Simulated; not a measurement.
# N3Ca3B, PBE: a self-consistent calculation at fixed positions

Program: an electronic-structure code (development build), plane waves with its own PAW datasets. The cell is strained, with displaced atoms. It was generated, and needn't be a real material.

## Input

Lengths are in Å, energies in eV and positions fractional. Keys for the starting density, mixing and convergence are left out.

```yaml
crystal:
  lattice:
    - [3.694221, -0.052351, -0.043296]
    - [-0.052351, 3.656547, -0.013829]
    - [-0.100191, -0.032001, 8.278234]
  atoms:
    - { symbol: "N", position: [0.002049, 0.990865, 0.32982] }
    - { symbol: "N", position: [0.984724, 0.999894, 0.657296] }
    - { symbol: Ca, position: [0.486769, 0.498746, 0.275318] }
    - { symbol: Ca, position: [0.502161, 0.497668, 0.718955] }
    - { symbol: "N", position: [0.491916, 0.508252, 0.998928] }
    - { symbol: Ca, position: [0.00972, 0.991026, 0.003303] }
    - { symbol: B, position: [0.989869, 0.020674, 0.498811] }
kpoints:
  mp_grid: { grid: [5, 5, 2], shift: [0.0, 0.0, 0.0] }
magnetization:
  spin_polarized: false
scf:
  occupations: { method: fermi_dirac }
  lower_state_search: "off"
hamiltonian:
  pseudopotentials: { kind: paw }
  xc: pbe
basis:
  ecutwfc: 420
```

## Result

- Free energy: -6765.7049 eV per cell, -966.5293 eV per atom (its zero depends on the PAW datasets)
- Energy extrapolated to zero smearing: -6765.7021 eV per cell
- Valence electrons: 48
- k-points at the start of the run: 26
- Spin: not polarised

Electrons near each atom are the smooth valence density's integral over a sphere (radii in Å: N 1.02, Ca 1.40, B 1.15). The spheres may overlap, only waves up to 11 Å⁻¹ are summed, and the values aren't ionic charges.

| Atom | Electrons |
|---|---|
| N 1 | 4.99 |
| N 2 | 5.09 |
| Ca 3 | 8.57 |
| Ca 4 | 8.54 |
| N 5 | 4.71 |
| Ca 6 | 8.50 |
| B 7 | 4.30 |

Long-wave Fourier components of the smooth valence density, as the integral over the cell of the density times exp(-iG·r), in electrons:

| h k l | d, Å | Re | Im |
|---|---|---|---|
| 0 0 1 | 8.276 | 3.22 | -0.45 |
| 0 0 2 | 4.138 | -3.89 | -0.99 |
| 1 0 0 | 3.692 | -0.93 | -0.62 |
| 0 1 0 | 3.655 | -0.95 | 0.45 |
| 1 0 -1 | 3.402 | -0.16 | -0.48 |
| 0 1 -1 | 3.354 | -1.32 | 0.92 |
| 1 0 1 | 3.342 | -2.03 | -1.09 |
| 0 1 1 | 3.334 | -0.83 | 0.38 |
| 1 0 -2 | 2.788 | 9.52 | -0.03 |
| 0 0 3 | 2.759 | 19.5 | 0.84 |
| 0 1 -2 | 2.751 | 10.1 | 0.52 |
| 0 1 2 | 2.729 | 9.68 | 0.18 |
| 1 0 2 | 2.723 | 10.3 | -0.31 |
| 1 -1 0 | 2.636 | 25.3 | 0.26 |

This state isn't known to be the ground state.
